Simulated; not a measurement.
# F6Cl2, a composed functional: a self-consistent calculation at fixed positions

Program: an electronic-structure code (development build), plane waves with its own PAW datasets. The cell is a known structure type with other elements put in, at an estimated volume. It was generated, and needn't be a real material.

## Input

Lengths are in Å, energies in eV and positions fractional. Keys for the starting density, mixing and convergence are left out.

```yaml
crystal:
  lattice:
    - [2.550956, 3.506064, 0.0]
    - [2.550956, -3.506064, 0.0]
    - [0.0, 0.0, -6.358431]
  atoms:
    - { symbol: F, position: [0.1177, 0.8823, 0.032] }
    - { symbol: F, position: [0.8823, 0.1177, 0.532] }
    - { symbol: F, position: [0.5642, 0.4358, 0.7832] }
    - { symbol: F, position: [0.4358, 0.5642, 0.2832] }
    - { symbol: F, position: [0.2412, 0.7588, 0.6948] }
    - { symbol: F, position: [0.7588, 0.2412, 0.1948] }
    - { symbol: Cl, position: [0.3415, 0.6585, 0.928] }
    - { symbol: Cl, position: [0.6585, 0.3415, 0.428] }
kpoints:
  mp_grid: { grid: [4, 4, 3], shift: [0.0, 0.0, 0.5] }
magnetization:
  spin_polarized: false
scf:
  occupations: { method: fermi_dirac, width: 0.0147 }
  lower_state_search: "off"
hamiltonian:
  pseudopotentials: { kind: paw }
  xc: { exchange: rpbe, correlation: vwn5 }
basis:
  ecutwfc: 420
```

## Result

- Free energy: -7108.9652 eV per cell, -888.6206 eV per atom (its zero depends on the PAW datasets)
- Energy extrapolated to zero smearing: -7108.9652 eV per cell
- Valence electrons: 56
- k-points at the start of the run: 14
- Spin: not polarised

Electrons near each atom are the smooth valence density's integral over a sphere (radii in Å: F 0.96, Cl 1.28). The spheres may overlap, only waves up to 11 Å⁻¹ are summed, and the values aren't ionic charges.

| Atom | Electrons |
|---|---|
| F 1 | 6.70 |
| F 2 | 6.70 |
| F 3 | 6.68 |
| F 4 | 6.68 |
| F 5 | 6.71 |
| F 6 | 6.71 |
| Cl 7 | 6.86 |
| Cl 8 | 6.86 |

Long-wave Fourier components of the smooth valence density, as the integral over the cell of the density times exp(-iG·r), in electrons:

| h k l | d, Å | Re | Im |
|---|---|---|---|
| 0 1 0 | 4.125 | -6.38 | 0.00 |
| 1 0 0 | 4.125 | -6.38 | 0.00 |
| 1 -1 0 | 3.506 | -5.34 | 0.00 |
| 0 1 1 | 3.461 | -7.43 | 8.45 |
| 0 1 -1 | 3.461 | 7.43 | 8.45 |
| 1 0 1 | 3.461 | 7.43 | -8.45 |
| 1 0 -1 | 3.461 | -7.43 | -8.45 |
| 0 0 2 | 3.179 | -4.08 | -1.46 |
| 1 -1 1 | 3.070 | 4.10 | -6.42 |
| 1 -1 -1 | 3.070 | -4.10 | -6.42 |
| 1 1 0 | 2.551 | 33.6 | 0.00 |
| 0 1 2 | 2.518 | 12.7 | -8.81 |
| 0 1 -2 | 2.518 | 12.7 | 8.81 |
| 1 0 2 | 2.518 | 12.7 | -8.81 |

This state isn't known to be the ground state.
